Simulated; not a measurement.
# Cl4, r2SCAN: a self-consistent calculation at fixed positions

Program: an electronic-structure code (development build), plane waves with its own PAW datasets. The cell is a known structure type with other elements put in, at an estimated volume, with no exact symmetry. It was generated, and needn't be a real material.

## Input

Lengths are in Å, energies in eV and positions fractional. Keys for the starting density, mixing and convergence are left out.

```yaml
crystal:
  lattice:
    - [3.23347009, 2.25639128, 0.03905564]
    - [3.19571515, -2.20120523, 0.03122813]
    - [-0.09192954, -0.01496422, -8.47732764]
  atoms:
    - { symbol: Cl, position: [0.100157, 0.897582, 0.874903] }
    - { symbol: Cl, position: [0.364313, 0.610456, 0.40384] }
    - { symbol: Cl, position: [0.862767, 0.211523, 0.099443] }
    - { symbol: Cl, position: [0.677806, 0.351926, 0.598674] }
kpoints:
  mp_grid: { grid: [5, 5, 2], shift: [0.5, 0.0, 0.5] }
magnetization:
  spin_polarized: false
scf:
  occupations: { method: fermi_dirac }
  lower_state_search: "off"
hamiltonian:
  pseudopotentials: { kind: paw }
  xc: r2scan
basis:
  ecutwfc: 500
```

## Result

- Free energy: -4333.9501 eV per cell, -1083.4875 eV per atom (its zero depends on the PAW datasets)
- Energy extrapolated to zero smearing: -4333.9498 eV per cell
- Valence electrons: 28
- k-points at the start of the run: 25
- Spin: not polarised

Electrons near each atom are the smooth valence density's integral over a sphere (radii in Å: Cl 1.28). The spheres may overlap, only waves up to 11 Å⁻¹ are summed, and the values aren't ionic charges.

| Atom | Electrons |
|---|---|
| Cl 1 | 5.97 |
| Cl 2 | 6.10 |
| Cl 3 | 5.96 |
| Cl 4 | 6.10 |

Long-wave Fourier components of the smooth valence density, as its integral over the cell times exp(-iG·r), in electrons:

| h k l | d, Å | Re | Im |
|---|---|---|---|
| 0 0 1 | 8.476 | -0.73 | 0.86 |
| 0 0 2 | 4.238 | 4.90 | 0.20 |
| 1 0 0 | 3.692 | 1.48 | 1.37 |
| 0 1 0 | 3.634 | -1.35 | -2.27 |
| 1 0 -1 | 3.404 | 8.23 | -0.86 |
| 1 0 1 | 3.366 | 7.32 | 1.54 |
| 0 1 -1 | 3.352 | 7.88 | -2.87 |
| 0 1 1 | 3.328 | 6.50 | 1.05 |
| 1 1 0 | 3.214 | 13.9 | -1.67 |
| 1 1 -1 | 3.027 | -0.38 | -1.76 |
| 1 1 1 | 2.983 | -0.85 | -0.46 |
| 0 0 3 | 2.825 | -1.58 | -0.85 |
| 1 0 -2 | 2.805 | -9.24 | 0.84 |
| 0 1 -2 | 2.772 | 7.41 | -2.17 |

This state isn't known to be the ground state.
